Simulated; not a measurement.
# Ba2CaOsO6, r2SCAN: a self-consistent calculation at fixed positions

Program: an electronic-structure code (development build), plane waves with its own PAW datasets. The cell is a slab in vacuum. It was generated, and needn't be a real material.

## Input

Lengths are in Å, energies in eV and positions fractional. Keys for the starting density, mixing and convergence are left out.

```yaml
crystal:
  lattice:
    - [5.718365, 0.0, 0.0]
    - [2.830301, 4.970491, 0.0]
    - [0.0, 0.0, 20.46084712]
  atoms:
    - { symbol: Ba, position: [0.148694, 0.234994, 0.42749725] }
    - { symbol: Ba, position: [0.503894, 0.540564, 0.53145734] }
    - { symbol: Ca, position: [0.168361, 0.243039, 0.58457243] }
    - { symbol: Os, position: [0.869503, 0.902787, 0.47023977] }
    - { symbol: O, position: [0.995062, 0.079865, 0.52969005] }
    - { symbol: O, position: [0.233403, 0.647368, 0.42441078] }
    - { symbol: O, position: [0.733372, 0.746227, 0.42802132] }
    - { symbol: O, position: [0.548127, 0.047668, 0.53179341] }
    - { symbol: O, position: [0.639108, 0.228372, 0.41542757] }
    - { symbol: O, position: [0.003944, 0.552289, 0.52602801] }
kpoints:
  mp_grid: { grid: [4, 4, 1], shift: [0.5, 0.5, 0.0] }
magnetization:
  spin_polarized: true
scf:
  occupations: { method: fermi_dirac }
hamiltonian:
  pseudopotentials: { kind: paw }
  xc: r2scan
efield:
  axis: 3
  dipole_correction: true
basis:
  ecutwfc: 500
```

## Result

- Free energy: -28561.7386 eV per cell, -2856.1739 eV per atom (its zero depends on the PAW datasets)
- Energy extrapolated to zero smearing: -28561.6835 eV per cell
- Valence electrons: 82
- k-points at the start of the run: 8
- Spin: collinear
- Total spin moment of the cell: about -2.0 μB

Electrons near each atom are the smooth valence density's integral over a sphere (radii in Å: Ba 1.40, Ca 1.40, Os 1.40, O 0.95). The spheres may overlap, only waves up to 11 Å⁻¹ are summed, and the values aren't ionic charges. The spin moments are the program's own, from other spheres that don't overlap.

| Atom | Electrons | Spin moment, μB |
|---|---|---|
| Ba 1 | 7.42 | -0.01 |
| Ba 2 | 7.40 | -0.01 |
| Ca 3 | 9.15 | -0.01 |
| Os 4 | 15.78 | -0.51 |
| O 5 | 5.81 | -0.03 |
| O 6 | 5.57 | -0.13 |
| O 7 | 5.84 | -0.13 |
| O 8 | 5.70 | -0.04 |
| O 9 | 5.56 | -0.21 |
| O 10 | 5.77 | -0.01 |

Long-wave Fourier components of the smooth valence density, as its integral over the cell times exp(-iG·r), in electrons:

| h k l | d, Å | Re | Im |
|---|---|---|---|
| 0 0 1 | 20.461 | -75.7 | -5.54 |
| 0 0 2 | 10.230 | 58.9 | 9.38 |
| 0 0 3 | 6.820 | -36.6 | -10.1 |
| 0 0 4 | 5.115 | 14.6 | 7.49 |
| 0 1 0 | 4.971 | 7.19 | -3.30 |
| 1 0 0 | 4.969 | 11.9 | 3.40 |
| 1 1 0 | 4.944 | -5.86 | 12.1 |
| 0 1 1 | 4.830 | -2.87 | 1.21 |
| 0 1 -1 | 4.830 | -11.4 | 2.76 |
| 1 0 1 | 4.829 | -6.90 | -3.87 |
| 1 0 -1 | 4.829 | -15.7 | -4.25 |
| 1 1 1 | 4.806 | 10.8 | -14.5 |
| 1 1 -1 | 4.806 | -0.76 | -9.14 |
| 0 1 2 | 4.471 | -0.78 | 2.91 |

This state isn't known to be the ground state.
